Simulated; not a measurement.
# O9CsTa2Bi2, r2SCAN: a self-consistent calculation at fixed positions

Program: an electronic-structure code (development build), plane waves with its own PAW datasets. The cell is a known structure type with other elements put in, then strained and with its atoms displaced. It was generated, and needn't be a real material.

## Input

Lengths are in Å, energies in eV and positions fractional. Keys for the starting density, mixing and convergence are left out.

```yaml
crystal:
  lattice:
    - [-0.008445, 3.856383, -0.0364]
    - [3.913396, -0.008445, 0.000247]
    - [1.95167, 2.042567, -12.779084]
  atoms:
    - { symbol: O, position: [0.364124, 0.313918, 0.326099] }
    - { symbol: O, position: [0.62782, 0.656776, 0.679097] }
    - { symbol: Cs, position: [0.96398, 0.989012, 0.008207] }
    - { symbol: Ta, position: [0.42452, 0.440473, 0.172483] }
    - { symbol: Ta, position: [0.550685, 0.590218, 0.828676] }
    - { symbol: O, position: [0.472737, 0.536812, 0.994285] }
    - { symbol: O, position: [0.773509, 0.269508, 0.498937] }
    - { symbol: O, position: [0.278063, 0.712671, 0.503603] }
    - { symbol: O, position: [0.944392, 0.427356, 0.145256] }
    - { symbol: O, position: [0.374659, 0.933942, 0.167229] }
    - { symbol: O, position: [0.069089, 0.628697, 0.835498] }
    - { symbol: O, position: [0.620292, 0.083015, 0.838232] }
    - { symbol: Bi, position: [0.185267, 0.206555, 0.584573] }
    - { symbol: Bi, position: [0.799098, 0.8224, 0.400215] }
kpoints:
  mp_grid: { grid: [5, 5, 2], shift: [0.5, 0.0, 0.0] }
magnetization:
  spin_polarized: false
scf:
  occupations: { method: fermi_dirac, width: 0.0157 }
  lower_state_search: "off"
hamiltonian:
  pseudopotentials: { kind: paw }
  xc: r2scan
basis:
  ecutwfc: 500
```

## Result

- Free energy: -55518.2569 eV per cell, -3965.5898 eV per atom (its zero depends on the PAW datasets)
- Energy extrapolated to zero smearing: -55518.2530 eV per cell
- Valence electrons: 119
- k-points at the start of the run: 26
- Spin: not polarised

Electrons near each atom are the smooth valence density's integral over a sphere (radii in Å: O 0.95, Cs 1.40, Ta 1.40, Bi 1.40). The spheres may overlap, only waves up to 11 Å⁻¹ are summed, and the values aren't ionic charges.

| Atom | Electrons |
|---|---|
| O 1 | 5.66 |
| O 2 | 5.66 |
| Cs 3 | 6.88 |
| Ta 4 | 11.78 |
| Ta 5 | 12.04 |
| O 6 | 5.65 |
| O 7 | 5.76 |
| O 8 | 5.75 |
| O 9 | 5.86 |
| O 10 | 5.83 |
| O 11 | 5.85 |
| O 12 | 5.79 |
| Bi 13 | 12.73 |
| Bi 14 | 12.53 |

Long-wave Fourier components of the smooth valence density, as its integral over the cell times exp(-iG·r), in electrons:

| h k l | d, Å | Re | Im |
|---|---|---|---|
| 0 0 1 | 12.759 | -2.28 | -0.88 |
| 0 0 2 | 6.380 | 5.45 | 0.45 |
| 0 0 3 | 4.253 | -24.3 | -1.09 |
| 0 1 0 | 3.868 | -13.5 | 2.68 |
| 0 1 1 | 3.868 | -14.7 | 2.34 |
| 1 0 1 | 3.823 | -13.4 | -0.71 |
| 1 0 0 | 3.802 | -13.5 | -1.41 |
| 0 1 -1 | 3.555 | -2.79 | 4.95 |
| 0 1 2 | 3.555 | -6.45 | 1.01 |
| 1 0 2 | 3.537 | -3.82 | -2.26 |
| 1 0 -1 | 3.487 | -3.12 | 0.61 |
| 0 0 4 | 3.190 | -13.4 | -3.49 |
| 0 1 -2 | 3.106 | 20.3 | -4.78 |
| 0 1 3 | 3.105 | 23.3 | 0.59 |

This state isn't known to be the ground state.
